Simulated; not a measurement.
# I7Hf6, PBE: a self-consistent calculation at fixed positions

Program: an electronic-structure code (development build), plane waves with its own PAW datasets. The cell is a known structure type with other elements put in, at an estimated volume. It was generated, and needn't be a real material.

## Input

Lengths are in Å, energies in eV and positions fractional. Keys for the starting density, mixing and convergence are left out.

```yaml
crystal:
  lattice:
    - [0.0, 3.770288, 0.0]
    - [10.414824, -1.885144, 0.0]
    - [-3.788989, 1.885144, -10.010549]
  atoms:
    - { symbol: I, position: [0.0541, 0.8366, 0.7284] }
    - { symbol: I, position: [0.9459, 0.1634, 0.2716] }
    - { symbol: I, position: [0.3925, 0.8457, 0.0607] }
    - { symbol: I, position: [0.6075, 0.1543, 0.9393] }
    - { symbol: Hf, position: [0.7661, 0.7109, 0.1787] }
    - { symbol: Hf, position: [0.2339, 0.2891, 0.8213] }
    - { symbol: Hf, position: [0.1379, 0.7176, 0.4418] }
    - { symbol: Hf, position: [0.8621, 0.2824, 0.5582] }
    - { symbol: Hf, position: [0.311, 0.9899, 0.3679] }
    - { symbol: Hf, position: [0.689, 0.0101, 0.6321] }
    - { symbol: I, position: [0.5, 0.5, 0.5] }
    - { symbol: I, position: [0.1609, 0.4895, 0.1677] }
    - { symbol: I, position: [0.8391, 0.5105, 0.8323] }
kpoints:
  mp_grid: { grid: [5, 2, 2], shift: [0.5, 0.0, 0.0] }
magnetization:
  spin_polarized: false
scf:
  occupations: { method: gaussian, width: 0.0211 }
  lower_state_search: "off"
hamiltonian:
  pseudopotentials: { kind: paw }
  xc: pbe
basis:
  ecutwfc: 420
```

## Result

- Free energy: -146923.2871 eV per cell, -11301.7913 eV per atom (its zero depends on the PAW datasets)
- Energy extrapolated to zero smearing: -146923.2864 eV per cell
- Valence electrons: 275
- k-points at the start of the run: 12
- Spin: not polarised

Electrons near each atom are the smooth valence density's integral over a sphere (radii in Å: I 1.40, Hf 1.40). The spheres may overlap, only waves up to 11 Å⁻¹ are summed, and the values aren't ionic charges.

| Atom | Electrons |
|---|---|
| I 1 | 15.16 |
| I 2 | 15.16 |
| I 3 | 15.16 |
| I 4 | 15.16 |
| Hf 5 | 23.84 |
| Hf 6 | 23.84 |
| Hf 7 | 23.76 |
| Hf 8 | 23.76 |
| Hf 9 | 23.72 |
| Hf 10 | 23.72 |
| I 11 | 15.13 |
| I 12 | 15.14 |
| I 13 | 15.14 |

Long-wave Fourier components of the smooth valence density, as its integral over the cell times exp(-iG·r), in electrons:

| h k l | d, Å | Re | Im |
|---|---|---|---|
| 0 0 1 | 10.011 | -33.3 | 0.00 |
| 0 1 0 | 9.741 | 14.2 | 0.00 |
| 0 1 -1 | 8.685 | -57.9 | 0.00 |
| 0 1 1 | 6.000 | 27.5 | 0.00 |
| 0 1 -2 | 5.275 | -28.3 | 0.00 |
| 0 2 -1 | 5.156 | 16.0 | 0.00 |
| 0 0 2 | 5.005 | -5.78 | 0.00 |
| 0 2 0 | 4.870 | -17.2 | 0.00 |
| 0 2 -2 | 4.342 | -20.2 | 0.00 |
| 0 1 2 | 3.923 | 14.2 | 0.00 |
| 0 2 1 | 3.873 | -43.2 | 0.00 |
| 1 0 0 | 3.684 | 19.0 | 0.00 |
| 1 -1 1 | 3.684 | 19.0 | 0.00 |
| 1 0 1 | 3.597 | -30.8 | 0.00 |

This state isn't known to be the ground state.
